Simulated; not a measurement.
# TaBe2, PBEsol: a self-consistent calculation at fixed positions

Program: an electronic-structure code (development build), plane waves with its own PAW datasets. The cell is a known structure type with other elements put in, at an estimated volume. It was generated, and needn't be a real material.

## Input

Lengths are in Å, energies in eV and positions fractional. Keys for the starting density, mixing and convergence are left out.

```yaml
crystal:
  lattice:
    - [1.617838, 2.802177, 0.0]
    - [-1.617838, 2.802177, 0.0]
    - [0.0, 0.0, 3.369407]
  atoms:
    - { symbol: Ta, position: [0.0, 0.0, 0.0] }
    - { symbol: Be, position: [0.3333, 0.3334, 0.5] }
    - { symbol: Be, position: [0.6666, 0.6667, 0.5] }
kpoints:
  mp_grid: { grid: [6, 6, 5], shift: [0.0, 0.0, 0.0] }
magnetization:
  spin_polarized: false
scf:
  occupations: { method: fermi_dirac }
  lower_state_search: "off"
hamiltonian:
  pseudopotentials: { kind: paw }
  xc: pbesol
basis:
  ecutwfc: 420
```

## Result

- Free energy: -9987.3988 eV per cell, -3329.1329 eV per atom (its zero depends on the PAW datasets)
- Energy extrapolated to zero smearing: -9987.3805 eV per cell
- Valence electrons: 17
- k-points at the start of the run: 39
- Spin: not polarised

Electrons near each atom are the smooth valence density's integral over a sphere (radii in Å: Ta 1.40, Be 1.31). The spheres may overlap, only waves up to 11 Å⁻¹ are summed, and the values aren't ionic charges.

| Atom | Electrons |
|---|---|
| Ta 1 | 11.37 |
| Be 2 | 2.96 |
| Be 3 | 2.96 |

Long-wave Fourier components of the smooth valence density, as the integral over the cell of the density times exp(-iG·r), in electrons:

| h k l | d, Å | Re | Im |
|---|---|---|---|
| 0 0 1 | 3.369 | 5.71 | 0.00 |
| 0 1 0 | 2.802 | 5.43 | 0.00 |
| 1 0 0 | 2.802 | 5.43 | 0.00 |
| 1 1 0 | 2.802 | 5.43 | 0.00 |
| 0 1 1 | 2.155 | 4.12 | 0.00 |
| 0 1 -1 | 2.155 | 4.12 | 0.00 |
| 1 0 1 | 2.155 | 4.12 | 0.00 |
| 1 0 -1 | 2.155 | 4.12 | 0.00 |
| 1 1 1 | 2.155 | 4.12 | 0.00 |
| 1 1 -1 | 2.155 | 4.12 | 0.00 |
| 0 0 2 | 1.685 | 2.21 | 0.00 |
| 1 -1 0 | 1.618 | 1.94 | 0.00 |
| 1 2 0 | 1.618 | 1.94 | 0.00 |
| 2 1 0 | 1.618 | 1.94 | 0.00 |

This state isn't known to be the ground state.
